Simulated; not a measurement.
# C2CdN2Se2, r2SCAN: a self-consistent calculation at fixed positions

Program: an electronic-structure code (development build), plane waves with its own PAW datasets. The cell is a known structure type with other elements put in, then strained and with its atoms displaced. It was generated, and needn't be a real material.

## Input

Lengths are in Å, energies in eV and positions fractional. Keys for the starting density, mixing and convergence are left out.

```yaml
crystal:
  lattice:
    - [0.034007, 4.254929, -0.046133]
    - [5.441542, -2.081704, 0.012136]
    - [0.607175, 0.078117, -6.623125]
  atoms:
    - { symbol: C, position: [0.256283, 0.516421, 0.774935] }
    - { symbol: C, position: [0.739842, 0.478636, 0.227307] }
    - { symbol: Cd, position: [0.998207, 0.001139, 0.997981] }
    - { symbol: "N", position: [0.355125, 0.71559, 0.837458] }
    - { symbol: "N", position: [0.64021, 0.280167, 0.163184] }
    - { symbol: Se, position: [0.133276, 0.256698, 0.678176] }
    - { symbol: Se, position: [0.879352, 0.745044, 0.319666] }
kpoints:
  mp_grid: { grid: [5, 4, 3], shift: [0.5, 0.0, 0.5] }
magnetization:
  spin_polarized: false
scf:
  occupations: { method: gaussian, width: 0.1323 }
  lower_state_search: "off"
hamiltonian:
  pseudopotentials: { kind: paw }
  xc: r2scan
basis:
  ecutwfc: 500
```

## Result

- Free energy: -20494.3381 eV per cell, -2927.7626 eV per atom (its zero depends on the PAW datasets)
- Energy extrapolated to zero smearing: -20494.3381 eV per cell
- Valence electrons: 70
- k-points at the start of the run: 31
- Spin: not polarised

Electrons near each atom are the smooth valence density's integral over a sphere (radii in Å: C 1.06, Cd 1.40, N 1.02, Se 1.40). The spheres may overlap, only waves up to 11 Å⁻¹ are summed, and the values aren't ionic charges.

| Atom | Electrons |
|---|---|
| C 1 | 4.95 |
| C 2 | 4.89 |
| Cd 3 | 18.68 |
| N 4 | 5.22 |
| N 5 | 5.21 |
| Se 6 | 15.72 |
| Se 7 | 15.67 |

Long-wave Fourier components of the smooth valence density, as its integral over the cell times exp(-iG·r), in electrons:

| h k l | d, Å | Re | Im |
|---|---|---|---|
| 0 0 1 | 6.621 | 11.4 | 0.13 |
| 0 1 0 | 5.434 | 7.96 | -0.23 |
| 0 1 1 | 4.406 | 30.9 | 0.02 |
| 0 1 -1 | 4.021 | -1.11 | 0.06 |
| 1 0 0 | 3.981 | 27.7 | -0.60 |
| 1 -1 0 | 3.942 | 27.1 | -0.30 |
| 1 0 1 | 3.497 | 30.5 | 0.13 |
| 1 -1 -1 | 3.407 | 30.2 | -0.25 |
| 1 -1 1 | 3.367 | -19.9 | 1.11 |
| 1 0 -1 | 3.332 | -19.6 | 0.76 |
| 0 0 2 | 3.310 | -8.40 | 0.24 |
| 0 1 2 | 2.952 | -4.19 | 0.07 |
| 1 1 0 | 2.778 | 3.72 | 0.93 |
| 1 -2 0 | 2.739 | 3.49 | 0.69 |

This state isn't known to be the ground state.
